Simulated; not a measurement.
# Pb16Pt4, r2SCAN: a self-consistent calculation at fixed positions

Program: an electronic-structure code (development build), plane waves with its own PAW datasets. The cell is a slab in vacuum. It was generated, and needn't be a real material.

## Input

Lengths are in Å, energies in eV and positions fractional. Keys for the starting density, mixing and convergence are left out.

```yaml
crystal:
  lattice:
    - [8.942615, 0.0, 0.0]
    - [-3.601421, -8.447081, 0.0]
    - [0.0, 0.0, 17.269901]
  atoms:
    - { symbol: Pb, position: [0.736914, 0.102289, 0.072156] }
    - { symbol: Pb, position: [0.086396, 0.761385, 0.272626] }
    - { symbol: Pb, position: [0.399521, 0.979993, 0.209766] }
    - { symbol: Pb, position: [0.804471, 0.760683, 0.39503] }
    - { symbol: Pb, position: [0.406663, 0.746199, 0.063441] }
    - { symbol: Pb, position: [0.760894, 0.440421, 0.282686] }
    - { symbol: Pb, position: [0.026008, 0.503195, 0.145928] }
    - { symbol: Pb, position: [0.356213, 0.214107, 0.348817] }
    - { symbol: Pb, position: [0.053477, 0.551633, 0.424034] }
    - { symbol: Pb, position: [0.71428, 0.809518, 0.244196] }
    - { symbol: Pb, position: [0.064345, 0.121878, 0.192462] }
    - { symbol: Pb, position: [0.439828, 0.794165, 0.392336] }
    - { symbol: Pb, position: [0.849209, 0.681208, 0.089015] }
    - { symbol: Pb, position: [0.050299, 0.381908, 0.312109] }
    - { symbol: Pb, position: [0.409388, 0.410202, 0.14866] }
    - { symbol: Pb, position: [0.774124, 0.100494, 0.369971] }
    - { symbol: Pt, position: [0.160145, 0.881998, 0.112415] }
    - { symbol: Pt, position: [0.506478, 0.515296, 0.324676] }
    - { symbol: Pt, position: [0.62477, 0.318352, 0.10382] }
    - { symbol: Pt, position: [0.999659, 0.003825, 0.325364] }
kpoints:
  mp_grid: { grid: [3, 2, 1], shift: [0.0, 0.0, 0.0] }
magnetization:
  spin_polarized: false
scf:
  occupations: { method: fermi_dirac }
  lower_state_search: "off"
hamiltonian:
  pseudopotentials: { kind: paw }
  xc: r2scan
basis:
  ecutwfc: 500
```

## Result

- Free energy: -240872.1693 eV per cell, -12043.6085 eV per atom (its zero depends on the PAW datasets)
- Energy extrapolated to zero smearing: -240871.9718 eV per cell
- Valence electrons: 296
- k-points at the start of the run: 4
- Spin: not polarised

Electrons near each atom are the smooth valence density's integral over a sphere (radii in Å: Pb 1.40, Pt 1.40). The spheres may overlap, only waves up to 11 Å⁻¹ are summed, and the values aren't ionic charges.

| Atom | Electrons |
|---|---|
| Pb 1 | 11.96 |
| Pb 2 | 12.14 |
| Pb 3 | 12.06 |
| Pb 4 | 12.17 |
| Pb 5 | 11.89 |
| Pb 6 | 12.07 |
| Pb 7 | 12.03 |
| Pb 8 | 12.00 |
| Pb 9 | 12.16 |
| Pb 10 | 12.09 |
| Pb 11 | 12.10 |
| Pb 12 | 11.92 |
| Pb 13 | 12.00 |
| Pb 14 | 12.29 |
| Pb 15 | 12.03 |
| Pb 16 | 12.08 |
| Pt 17 | 17.01 |
| Pt 18 | 16.97 |
| Pt 19 | 16.99 |
| Pt 20 | 17.29 |

Long-wave Fourier components of the smooth valence density, as the integral over the cell of the density times exp(-iG·r), in electrons:

| h k l | d, Å | Re | Im |
|---|---|---|---|
| 0 0 1 | 17.270 | 12.3 | -218 |
| 0 0 2 | 8.635 | -55.6 | 1.29 |
| 0 1 0 | 8.447 | -1.95 | 20.5 |
| 1 0 0 | 8.226 | 15.5 | 13.0 |
| 0 1 1 | 7.588 | 13.5 | -3.70 |
| 0 1 -1 | 7.588 | -3.31 | -4.36 |
| 1 -1 0 | 7.558 | 3.84 | -17.9 |
| 1 0 1 | 7.427 | -6.21 | -17.1 |
| 1 0 -1 | 7.427 | -17.8 | 14.0 |
| 1 -1 1 | 6.924 | -34.1 | -36.6 |
| 1 -1 -1 | 6.924 | -0.17 | -7.74 |
| 0 1 2 | 6.038 | -8.00 | 9.27 |
| 0 1 -2 | 6.038 | 2.32 | 13.4 |
| 1 0 2 | 5.956 | -24.0 | 15.2 |

This state isn't known to be the ground state.
